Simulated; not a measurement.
# SnMnF6, PBE with spin-orbit coupling: a self-consistent calculation at fixed positions

Program: an electronic-structure code (development build), plane waves with its own PAW datasets. The cell is strained, with displaced atoms. It was generated, and needn't be a real material.

## Input

Lengths are in Å, energies in eV and positions fractional. Keys for the starting density, mixing and convergence are left out.

```yaml
crystal:
  lattice:
    - [2.71473, 4.76253, -0.002399]
    - [-2.764396, 4.791205, -0.039835]
    - [0.049161, -3.205816, 4.801861]
  atoms:
    - { symbol: Sn, position: [0.006855, 0.99078, 0.986548] }
    - { symbol: Mn, position: [0.509344, 0.50616, 0.497739], spin: 4.5, spin_axis: [0.40426, 0.91381, -0.03898] }
    - { symbol: F, position: [0.430957, 0.794617, 0.242974] }
    - { symbol: F, position: [0.994621, 0.428267, 0.217013] }
    - { symbol: F, position: [0.820182, 0.011987, 0.256525] }
    - { symbol: F, position: [0.606353, 0.177674, 0.787423] }
    - { symbol: F, position: [0.022232, 0.556194, 0.757652] }
    - { symbol: F, position: [0.168424, 0.982675, 0.743315] }
kpoints:
  mp_grid: { grid: [4, 4, 4], shift: [0.0, 0.0, 0.0] }
magnetization:
  noncollinear: true
  spin_orbit: true
scf:
  occupations: { method: fermi_dirac }
hamiltonian:
  pseudopotentials: { kind: paw_fr }
  xc: pbe
basis:
  ecutwfc: 420
```

## Result

- Free energy: -14775.6357 eV per cell, -1846.9545 eV per atom (its zero depends on the PAW datasets)
- Energy extrapolated to zero smearing: -14775.6357 eV per cell
- Valence electrons: 71
- k-points at the start of the run: 64
- Spin: spinor wavefunctions
- Total spin moment of the cell: about (2.0, 4.6, -0.2) μB

Electrons near each atom are the smooth valence density's integral over a sphere (radii in Å: Sn 1.40, Mn 1.40, F 0.96). The spheres may overlap, only waves up to 11 Å⁻¹ are summed, and the values aren't ionic charges. The spin moments are the program's own, under a smooth weight round each atom that overlaps its neighbours', so an atom can show some of a neighbour's spin and they needn't add up to the total.

| Atom | Electrons | Spin moment (x, y, z), μB |
|---|---|---|
| Sn 1 | 12.53 | 0.00, 0.00, 0.00 |
| Mn 2 | 13.24 | 1.77, 4.00, -0.17 |
| F 3 | 6.64 | 0.02, 0.05, 0.00 |
| F 4 | 6.65 | 0.01, 0.02, 0.00 |
| F 5 | 6.63 | 0.02, 0.04, 0.00 |
| F 6 | 6.71 | 0.01, 0.01, 0.00 |
| F 7 | 6.65 | 0.01, 0.03, 0.00 |
| F 8 | 6.69 | 0.01, 0.03, 0.00 |

Long-wave Fourier components of the smooth valence density, as its integral over the cell times exp(-iG·r), in electrons:

| h k l | d, Å | Re | Im |
|---|---|---|---|
| 0 0 1 | 4.787 | 1.14 | 0.61 |
| 1 1 -1 | 4.544 | 4.49 | 0.55 |
| 0 1 0 | 4.508 | 3.73 | 1.09 |
| 1 0 0 | 4.504 | 6.00 | 1.09 |
| 0 1 -1 | 4.005 | 14.5 | -2.95 |
| 1 1 0 | 3.961 | 19.0 | -0.64 |
| 1 0 -1 | 3.938 | 15.2 | -2.62 |
| 1 1 -2 | 2.882 | 23.9 | -4.26 |
| 1 0 1 | 2.870 | 22.6 | 1.73 |
| 0 1 1 | 2.847 | 21.1 | 0.05 |
| 1 2 -1 | 2.765 | 4.73 | -1.39 |
| 2 1 -1 | 2.741 | 4.09 | -3.44 |
| 1 -1 0 | 2.739 | 3.02 | 1.82 |
| 0 1 -2 | 2.479 | -8.24 | -2.97 |

This state isn't known to be the ground state.
